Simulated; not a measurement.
# PdCs2Br6, a composed functional: a self-consistent calculation at fixed positions

Program: an electronic-structure code (development build), plane waves with its own PAW datasets. The cell is a known structure type with other elements put in, at an estimated volume. It was generated, and needn't be a real material.

## Input

Lengths are in Å, energies in eV and positions fractional. Keys for the starting density, mixing and convergence are left out.

```yaml
crystal:
  lattice:
    - [0.0, 5.213074, 5.213074]
    - [5.213074, 0.0, 5.213074]
    - [5.213074, 5.213074, 0.0]
  atoms:
    - { symbol: Pd, position: [0.0, 0.0, 0.0] }
    - { symbol: Cs, position: [0.25, 0.25, 0.25] }
    - { symbol: Cs, position: [0.75, 0.75, 0.75] }
    - { symbol: Br, position: [0.76201, 0.23799, 0.23799] }
    - { symbol: Br, position: [0.23799, 0.76201, 0.23799] }
    - { symbol: Br, position: [0.23799, 0.76201, 0.76201] }
    - { symbol: Br, position: [0.76201, 0.23799, 0.76201] }
    - { symbol: Br, position: [0.23799, 0.23799, 0.76201] }
    - { symbol: Br, position: [0.76201, 0.76201, 0.23799] }
kpoints:
  mp_grid: { grid: [2, 2, 2], shift: [0, 0, 0] }
magnetization:
  spin_polarized: false
scf:
  occupations: { method: fermi_dirac }
hamiltonian:
  pseudopotentials: { kind: paw }
  xc: { preset: r2scan0, exx: 0.132 }
basis:
  ecutwfc: 500
```

## Result

The hybrid ran on the mesh above. Its free energy and density were then corrected to a 3×3×3 mesh, by adding the change that an r2SCAN run showed between the two meshes.

- Free energy: -35123.2064 eV per cell, -3902.5785 eV per atom (its zero depends on the PAW datasets)
- Valence electrons: 78
- k-points at the start of the run: 3
- Spin: not polarised

Electrons near each atom are the smooth valence density's integral over a sphere (radii in Å: Pd 1.40, Cs 1.40, Br 1.40). The spheres may overlap, only waves up to 11 Å⁻¹ are summed, and the values aren't ionic charges.

| Atom | Electrons |
|---|---|
| Pd 1 | 17.34 |
| Cs 2 | 6.70 |
| Cs 3 | 6.70 |
| Br 4 | 6.09 |
| Br 5 | 6.09 |
| Br 6 | 6.09 |
| Br 7 | 6.09 |
| Br 8 | 6.09 |
| Br 9 | 6.09 |

Long-wave Fourier components of the smooth valence density, as its integral over the cell times exp(-iG·r), in electrons:

| h k l | d, Å | Re | Im |
|---|---|---|---|
| 0 0 1 | 6.019 | 18.4 | 0.00 |
| 0 1 0 | 6.019 | 18.4 | 0.00 |
| 1 0 0 | 6.019 | 18.4 | 0.00 |
| 1 1 1 | 6.019 | 18.4 | 0.00 |
| 0 1 1 | 5.213 | 13.7 | 0.00 |
| 1 0 1 | 5.213 | 13.7 | 0.00 |
| 1 1 0 | 5.213 | 13.7 | 0.00 |
| 0 1 -1 | 3.686 | 13.7 | 0.00 |
| 1 0 -1 | 3.686 | 13.7 | 0.00 |
| 1 1 2 | 3.686 | 13.7 | 0.00 |
| 1 2 1 | 3.686 | 13.7 | 0.00 |
| 1 -1 0 | 3.686 | 13.7 | 0.00 |
| 2 1 1 | 3.686 | 13.7 | 0.00 |
| 0 1 2 | 3.144 | 11.5 | 0.00 |

This state isn't known to be the ground state.
